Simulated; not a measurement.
# Ir2Mo2, r2SCAN: a self-consistent calculation at fixed positions

Program: an electronic-structure code (development build), plane waves with its own PAW datasets. The cell is strained, with displaced atoms. It was generated, and needn't be a real material.

## Input

Lengths are in Å, energies in eV and positions fractional. Keys for the starting density, mixing and convergence are left out.

```yaml
crystal:
  lattice:
    - [4.46901, -0.0787, -0.036695]
    - [-0.048901, 2.874688, 0.057745]
    - [-0.039802, 0.100801, 4.820087]
  atoms:
    - { symbol: Ir, position: [0.277095, 0.544753, 0.670649] }
    - { symbol: Ir, position: [0.753825, 0.446859, 0.303067] }
    - { symbol: Mo, position: [0.254977, 0.0508, 0.168782] }
    - { symbol: Mo, position: [0.739976, 0.965581, 0.831504] }
kpoints:
  mp_grid: { grid: [4, 6, 4], shift: [0.5, 0.5, 0.0] }
magnetization:
  spin_polarized: false
scf:
  occupations: { method: cold, width: 0.1695 }
  lower_state_search: "off"
hamiltonian:
  pseudopotentials: { kind: paw }
  xc: r2scan
basis:
  ecutwfc: 500
```

## Result

- Free energy: -33833.2891 eV per cell, -8458.3223 eV per atom (its zero depends on the PAW datasets)
- Energy extrapolated to zero smearing: -33833.2892 eV per cell
- Valence electrons: 62
- k-points at the start of the run: 48
- Spin: not polarised

Electrons near each atom are the smooth valence density's integral over a sphere (radii in Å: Ir 1.40, Mo 1.40). The spheres may overlap, only waves up to 11 Å⁻¹ are summed, and the values aren't ionic charges.

| Atom | Electrons |
|---|---|
| Ir 1 | 16.15 |
| Ir 2 | 16.18 |
| Mo 3 | 12.79 |
| Mo 4 | 12.80 |

Long-wave Fourier components of the smooth valence density, as the integral over the cell of the density times exp(-iG·r), in electrons:

| h k l | d, Å | Re | Im |
|---|---|---|---|
| 0 0 1 | 4.817 | -0.31 | -0.92 |
| 1 0 0 | 4.467 | -2.92 | 0.17 |
| 1 0 -1 | 3.301 | -4.59 | 3.70 |
| 1 0 1 | 3.250 | 5.32 | -0.52 |
| 0 1 0 | 2.872 | -4.06 | -1.22 |
| 0 1 1 | 2.512 | 4.63 | 0.03 |
| 1 -1 0 | 2.454 | -1.02 | 0.62 |
| 0 1 -1 | 2.424 | 18.5 | -0.99 |
| 0 0 2 | 2.408 | -16.3 | -1.68 |
| 1 1 0 | 2.379 | 2.03 | -0.29 |
| 2 0 0 | 2.233 | -23.5 | 2.27 |
| 1 -1 -1 | 2.226 | 22.9 | -2.06 |
| 1 1 1 | 2.155 | -22.5 | 0.20 |
| 1 -1 1 | 2.149 | -17.5 | -0.06 |

This state isn't known to be the ground state.
